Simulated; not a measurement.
# Tl3Se3AsOs, PBE: a self-consistent calculation at fixed positions

Program: an electronic-structure code (development build), plane waves with its own PAW datasets. The cell is a crystal's, with a point defect. It was generated, and needn't be a real material.

## Input

Lengths are in Å, energies in eV and positions fractional. Keys for the starting density, mixing and convergence are left out.

```yaml
crystal:
  lattice:
    - [5.034451, 2.899432, 2.318889]
    - [-5.067591, 2.833115, 2.467957]
    - [-0.074002, -5.774482, 2.443939]
  atoms:
    - { symbol: Tl, position: [0.193399, 0.216252, 0.567796] }
    - { symbol: Tl, position: [0.629701, 0.240333, 0.204597] }
    - { symbol: Tl, position: [0.197691, 0.585885, 0.187884] }
    - { symbol: Se, position: [0.614561, 0.633364, 0.03008] }
    - { symbol: Se, position: [0.030949, 0.636689, 0.66888] }
    - { symbol: Se, position: [0.663965, 0.07257, 0.666219] }
    - { symbol: As, position: [0.736753, 0.769863, 0.739018] }
    - { symbol: Os, position: [0.962439, 0.0784, 0.12769] }
kpoints:
  mp_grid: { grid: [4, 3, 3], shift: [0.5, 0.5, 0.0] }
magnetization:
  spin_polarized: false
scf:
  occupations: { method: fermi_dirac }
  lower_state_search: "off"
hamiltonian:
  pseudopotentials: { kind: paw }
  xc: pbe
basis:
  ecutwfc: 420
```

## Result

- Free energy: -66976.8293 eV per cell, -8372.1037 eV per atom (its zero depends on the PAW datasets)
- Energy extrapolated to zero smearing: -66976.7504 eV per cell
- Valence electrons: 118
- k-points at the start of the run: 18
- Spin: not polarised

Electrons near each atom are the smooth valence density's integral over a sphere (radii in Å: Tl 1.40, Se 1.40, As 1.40, Os 1.40). The spheres may overlap, only waves up to 11 Å⁻¹ are summed, and the values aren't ionic charges.

| Atom | Electrons |
|---|---|
| Tl 1 | 11.32 |
| Tl 2 | 11.27 |
| Tl 3 | 11.18 |
| Se 4 | 14.94 |
| Se 5 | 14.97 |
| Se 6 | 15.03 |
| As 7 | 14.48 |
| Os 8 | 14.82 |

Long-wave Fourier components of the smooth valence density, as its integral over the cell times exp(-iG·r), in electrons:

| h k l | d, Å | Re | Im |
|---|---|---|---|
| 0 1 0 | 5.606 | 1.34 | 6.15 |
| 0 0 1 | 5.575 | 5.74 | 9.65 |
| 1 0 0 | 5.493 | 7.83 | 22.6 |
| 1 -1 0 | 5.049 | 7.81 | 13.3 |
| 1 0 -1 | 5.031 | 6.14 | 9.92 |
| 0 1 -1 | 4.976 | 11.6 | 4.74 |
| 1 -1 -1 | 3.802 | 11.5 | 5.12 |
| 1 1 -1 | 3.690 | 29.6 | 18.6 |
| 1 -1 1 | 3.686 | 18.3 | 7.05 |
| 0 1 1 | 3.379 | -23.3 | 13.9 |
| 1 1 0 | 3.321 | -6.99 | 16.8 |
| 1 0 1 | 3.313 | -19.6 | 12.1 |
| 1 -2 0 | 3.030 | 1.20 | 2.74 |
| 1 0 -2 | 3.012 | -11.6 | 0.09 |

This state isn't known to be the ground state.
